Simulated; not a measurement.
# K2Yb2Si2S8, RPBE: a self-consistent calculation at fixed positions

Program: an electronic-structure code (development build), plane waves with its own PAW datasets. The cell is a slab in vacuum. It was generated, and needn't be a real material.

## Input

Lengths are in Å, energies in eV and positions fractional. Keys for the starting density, mixing and convergence are left out.

```yaml
crystal:
  lattice:
    - [6.216103, 0.0, 0.0]
    - [-2.649526, 10.721122, 0.0]
    - [0.0, 0.0, 16.169117]
  atoms:
    - { symbol: K, position: [0.18289, 0.742873, 0.283968] }
    - { symbol: K, position: [0.716426, 0.838334, 0.074236] }
    - { symbol: Yb, position: [0.202786, 0.416296, 0.113301] }
    - { symbol: Yb, position: [0.663933, 0.155078, 0.242588] }
    - { symbol: Si, position: [0.134889, 0.104583, 0.191636] }
    - { symbol: Si, position: [0.730014, 0.498266, 0.164396] }
    - { symbol: S, position: [0.91123, 0.961523, 0.272889] }
    - { symbol: S, position: [0.876546, 0.426307, 0.23302] }
    - { symbol: S, position: [0.978123, 0.14918, 0.098152] }
    - { symbol: S, position: [0.009688, 0.615406, 0.093166] }
    - { symbol: S, position: [0.504577, 0.590683, 0.196055] }
    - { symbol: S, position: [0.380759, 0.996325, 0.142499] }
    - { symbol: S, position: [0.331145, 0.262827, 0.26539] }
    - { symbol: S, position: [0.541333, 0.365326, 0.051166] }
kpoints:
  mp_grid: { grid: [3, 2, 1], shift: [0.0, 0.0, 0.0] }
magnetization:
  spin_polarized: false
scf:
  occupations: { method: methfessel_paxton, width: 0.0292 }
  lower_state_search: "off"
hamiltonian:
  pseudopotentials: { kind: paw }
  xc: rpbe
basis:
  ecutwfc: 420
```

## Result

- Free energy: -39232.8744 eV per cell, -2802.3482 eV per atom (its zero depends on the PAW datasets)
- Energy extrapolated to zero smearing: -39232.8728 eV per cell
- Valence electrons: 122
- k-points at the start of the run: 4
- Spin: not polarised

Electrons near each atom are the smooth valence density's integral over a sphere (radii in Å: K 1.40, Yb 1.40, Si 1.40, S 1.32). The spheres may overlap, only waves up to 11 Å⁻¹ are summed, and the values aren't ionic charges.

| Atom | Electrons |
|---|---|
| K 1 | 7.79 |
| K 2 | 7.79 |
| Yb 3 | 22.01 |
| Yb 4 | 21.93 |
| Si 5 | 4.07 |
| Si 6 | 4.73 |
| S 7 | 5.30 |
| S 8 | 5.82 |
| S 9 | 5.57 |
| S 10 | 5.34 |
| S 11 | 5.56 |
| S 12 | 5.32 |
| S 13 | 5.37 |
| S 14 | 5.24 |

Long-wave Fourier components of the smooth valence density, as its integral over the cell times exp(-iG·r), in electrons:

| h k l | d, Å | Re | Im |
|---|---|---|---|
| 0 0 1 | 16.169 | 48.4 | -94.2 |
| 0 1 0 | 10.721 | -7.47 | -26.2 |
| 0 1 1 | 8.935 | -37.2 | -8.59 |
| 0 1 -1 | 8.935 | 7.78 | -9.64 |
| 0 0 2 | 8.085 | -38.6 | -53.3 |
| 0 1 2 | 6.455 | -25.7 | 32.7 |
| 0 1 -2 | 6.455 | -0.91 | -2.57 |
| 1 0 0 | 6.035 | 0.07 | -0.81 |
| 1 -1 0 | 5.898 | -8.78 | 14.7 |
| 1 0 1 | 5.654 | 3.98 | -4.71 |
| 1 0 -1 | 5.654 | 0.36 | -7.49 |
| 1 -1 1 | 5.541 | 16.4 | 27.7 |
| 1 -1 -1 | 5.541 | -0.90 | 0.56 |
| 0 0 3 | 5.390 | -19.6 | 3.47 |

This state isn't known to be the ground state.
